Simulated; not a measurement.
# NdAu5, PBE +U: a self-consistent calculation at fixed positions

Program: an electronic-structure code (development build), plane waves with its own PAW datasets. The cell is a known structure type with other elements put in, then strained and with its atoms displaced. It was generated, and needn't be a real material.

## Input

Lengths are in Å, energies in eV and positions fractional. Keys for the starting density, mixing and convergence are left out.

```yaml
crystal:
  lattice:
    - [2.721015, 4.6617, 0.027734]
    - [-2.708689, 4.654584, 0.137636]
    - [-0.088783, 0.07713, 4.445549]
  atoms:
    - { symbol: Nd, position: [0.003356, 0.983891, 0.003062] }
    - { symbol: Au, position: [0.348277, 0.309023, 0.004565] }
    - { symbol: Au, position: [0.656938, 0.6779, 0.004821] }
    - { symbol: Au, position: [0.503853, 0.51671, 0.512139] }
    - { symbol: Au, position: [0.462673, 0.019786, 0.482569] }
    - { symbol: Au, position: [0.004959, 0.481663, 0.47842] }
kpoints:
  mp_grid: { grid: [4, 4, 4], shift: [0.5, 0.0, 0.5] }
magnetization:
  spin_polarized: false
scf:
  occupations: { method: cold, width: 0.0138 }
hamiltonian:
  pseudopotentials: { kind: paw }
  xc: pbe
  hubbard:
    projectors: all-electron-ortho-atomic
    sites: [{ species: Au, l: d, u_eff: 1.07 }]
basis:
  ecutwfc: 420
```

## Result

- Free energy: -73075.5088 eV per cell, -12179.2515 eV per atom (its zero depends on the PAW datasets)
- Energy extrapolated to zero smearing: -73075.5087 eV per cell
- Valence electrons: 109
- k-points at the start of the run: 32
- Spin: not polarised

Electrons near each atom are the smooth valence density's integral over a sphere (radii in Å: Nd 1.40, Au 1.40). The spheres may overlap, only waves up to 11 Å⁻¹ are summed, and the values aren't ionic charges.

| Atom | Electrons |
|---|---|
| Nd 1 | 11.48 |
| Au 2 | 18.15 |
| Au 3 | 18.11 |
| Au 4 | 18.13 |
| Au 5 | 18.25 |
| Au 6 | 18.15 |

Eigenvalues of the Hubbard occupation matrices (for one spin):

- Au 2 5d: 0.96 0.96 0.97 0.97 0.97
- Au 3 5d: 0.96 0.96 0.96 0.97 0.97
- Au 4 5d: 0.96 0.96 0.97 0.98 0.98
- Au 5 5d: 0.96 0.96 0.97 0.97 0.98
- Au 6 5d: 0.96 0.96 0.97 0.97 0.98

Long-wave Fourier components of the smooth valence density, as its integral over the cell times exp(-iG·r), in electrons:

| h k l | d, Å | Re | Im |
|---|---|---|---|
| 1 0 0 | 4.696 | -22.6 | -3.62 |
| 0 1 0 | 4.681 | -17.9 | -1.58 |
| 1 1 0 | 4.656 | -21.9 | -4.59 |
| 0 0 1 | 4.441 | -5.26 | -3.60 |
| 0 1 1 | 3.309 | 9.25 | 1.53 |
| 1 1 1 | 3.272 | 6.12 | 8.57 |
| 1 0 -1 | 3.255 | 5.58 | 4.12 |
| 1 0 1 | 3.199 | 4.74 | 2.00 |
| 1 1 -1 | 3.159 | 6.24 | 0.03 |
| 0 1 -1 | 3.140 | 9.65 | 2.38 |
| 1 -1 0 | 2.713 | 16.5 | -3.23 |
| 2 1 0 | 2.699 | 15.6 | 5.10 |
| 1 2 0 | 2.690 | 15.8 | 7.04 |
| 1 -1 -1 | 2.358 | 30.7 | -2.65 |

This state isn't known to be the ground state.
